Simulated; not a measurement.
# NiCl2, a composed functional: a self-consistent calculation at fixed positions

Program: an electronic-structure code (development build), plane waves with its own PAW datasets. The cell matches entry 2310380 of the Crystallography Open Database, at 0.965 times its volume per atom.

## Input

Lengths are in Å, energies in eV and positions fractional. Keys for the starting density, mixing and convergence are left out.

```yaml
crystal:
  lattice:
    - [1.72064512, 0.99341938, 5.73054362]
    - [-1.72064512, 0.99341938, 5.73054362]
    - [0.0, -1.98682887, 5.73054362]
  atoms:
    - { symbol: Ni, position: [0.0, 0.0, 0.0], spin: 2.0 }
    - { symbol: Cl, position: [0.2551, 0.2551, 0.2551] }
    - { symbol: Cl, position: [0.7449, 0.7449, 0.7449] }
kpoints:
  mp_grid: { grid: [4, 4, 4], shift: [0, 0, 0] }
magnetization:
  spin_polarized: true
scf:
  occupations: { method: fermi_dirac }
hamiltonian:
  pseudopotentials: { kind: paw }
  xc: { preset: r2scan0, exx: 0.066 }
basis:
  ecutwfc: 500
```

## Result

The hybrid ran on the mesh above. Its free energy and density were then corrected to a 6×6×6 mesh, by adding the change that an r2SCAN run showed between the two meshes.

- Free energy: -8014.9881 eV per cell, -2671.6627 eV per atom (its zero depends on the PAW datasets)
- Valence electrons: 32
- k-points at the start of the run: 13
- Spin: collinear
- Total spin moment of the cell: about 2.0 μB

Electrons near each atom are the smooth valence density's integral over a sphere (radii in Å: Ni 1.38, Cl 1.28). The spheres may overlap, only waves up to 11 Å⁻¹ are summed, and the values aren't ionic charges. The spin moments are the program's own, from other spheres that don't overlap.

| Atom | Electrons | Spin moment, μB |
|---|---|---|
| Ni 1 | 17.25 | 1.64 |
| Cl 2 | 6.29 | 0.16 |
| Cl 3 | 6.29 | 0.16 |

Long-wave Fourier components of the smooth valence density, as its integral over the cell times exp(-iG·r), in electrons:

| h k l | d, Å | Re | Im |
|---|---|---|---|
| 1 1 1 | 5.731 | 17.4 | 0.00 |
| 0 0 1 | 2.937 | 13.1 | 0.00 |
| 0 1 0 | 2.937 | 13.1 | 0.00 |
| 1 0 0 | 2.937 | 13.1 | 0.00 |
| 2 2 2 | 2.865 | 6.81 | 0.00 |
| 1 1 0 | 2.816 | 6.69 | 0.00 |
| 0 1 1 | 2.816 | 6.69 | 0.00 |
| 1 0 1 | 2.816 | 6.69 | 0.00 |
| 1 1 2 | 2.449 | 16.9 | 0.00 |
| 1 2 1 | 2.449 | 16.9 | 0.00 |
| 2 1 1 | 2.449 | 16.9 | 0.00 |
| 1 2 2 | 2.252 | 10.7 | 0.00 |
| 2 1 2 | 2.252 | 10.7 | 0.00 |
| 2 2 1 | 2.252 | 10.7 | 0.00 |

This state isn't known to be the ground state.
